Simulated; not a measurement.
# Sr2, PBE: a self-consistent calculation at fixed positions

Program: an electronic-structure code (development build), plane waves with its own PAW datasets. The system is an isolated atom, molecule or cluster in a periodic box.

## Input

Lengths are in Å, energies in eV and positions fractional. Keys for the starting density, mixing and convergence are left out.

```yaml
crystal:
  lattice:
    - [6.509353, 0.0, 0.0]
    - [0.0, 13.319932, 0.0]
    - [0.0, 0.0, 7.224897]
  atoms:
    - { symbol: Sr, position: [0.448885, 0.592146, 0.120085] }
    - { symbol: Sr, position: [0.380069, 0.875322, 0.068896] }
kpoints:
  mp_grid: { grid: [1, 1, 1], shift: [0.0, 0.0, 0.0] }
magnetization:
  spin_polarized: false
scf:
  occupations: { method: fermi_dirac }
  lower_state_search: "off"
hamiltonian:
  pseudopotentials: { kind: paw }
  xc: pbe
basis:
  ecutwfc: 420
```

## Result

- Free energy: -7086.4374 eV per cell, -3543.2187 eV per atom (its zero depends on the PAW datasets)
- Energy extrapolated to zero smearing: -7086.4268 eV per cell
- Valence electrons: 20
- k-points at the start of the run: 1
- Spin: not polarised

Electrons near each atom are the smooth valence density's integral over a sphere (radii in Å: Sr 1.40). The spheres may overlap, only waves up to 11 Å⁻¹ are summed, and the values aren't ionic charges.

| Atom | Electrons |
|---|---|
| Sr 1 | 7.87 |
| Sr 2 | 7.87 |

Long-wave Fourier components of the smooth valence density, as its integral over the cell times exp(-iG·r), in electrons:

| h k l | d, Å | Re | Im |
|---|---|---|---|
| 0 1 0 | 13.320 | -1.21 | 11.8 |
| 0 0 1 | 7.225 | 13.3 | -9.01 |
| 0 2 0 | 6.660 | 3.27 | 0.68 |
| 1 0 0 | 6.509 | -13.0 | -7.76 |
| 0 1 1 | 6.351 | 5.51 | 10.3 |
| 0 1 -1 | 6.351 | -5.02 | 6.01 |
| 1 1 0 | 5.848 | 6.97 | -9.37 |
| 1 -1 0 | 5.848 | -2.86 | 6.15 |
| 0 2 1 | 4.897 | 0.51 | -0.21 |
| 0 2 -1 | 4.897 | 3.35 | 3.44 |
| 1 0 1 | 4.836 | -12.5 | 0.71 |
| 1 0 -1 | 4.836 | -5.74 | -12.2 |
| 1 2 0 | 4.655 | 0.16 | 0.15 |
| 1 -2 0 | 4.655 | -4.96 | -1.72 |

This state isn't known to be the ground state.
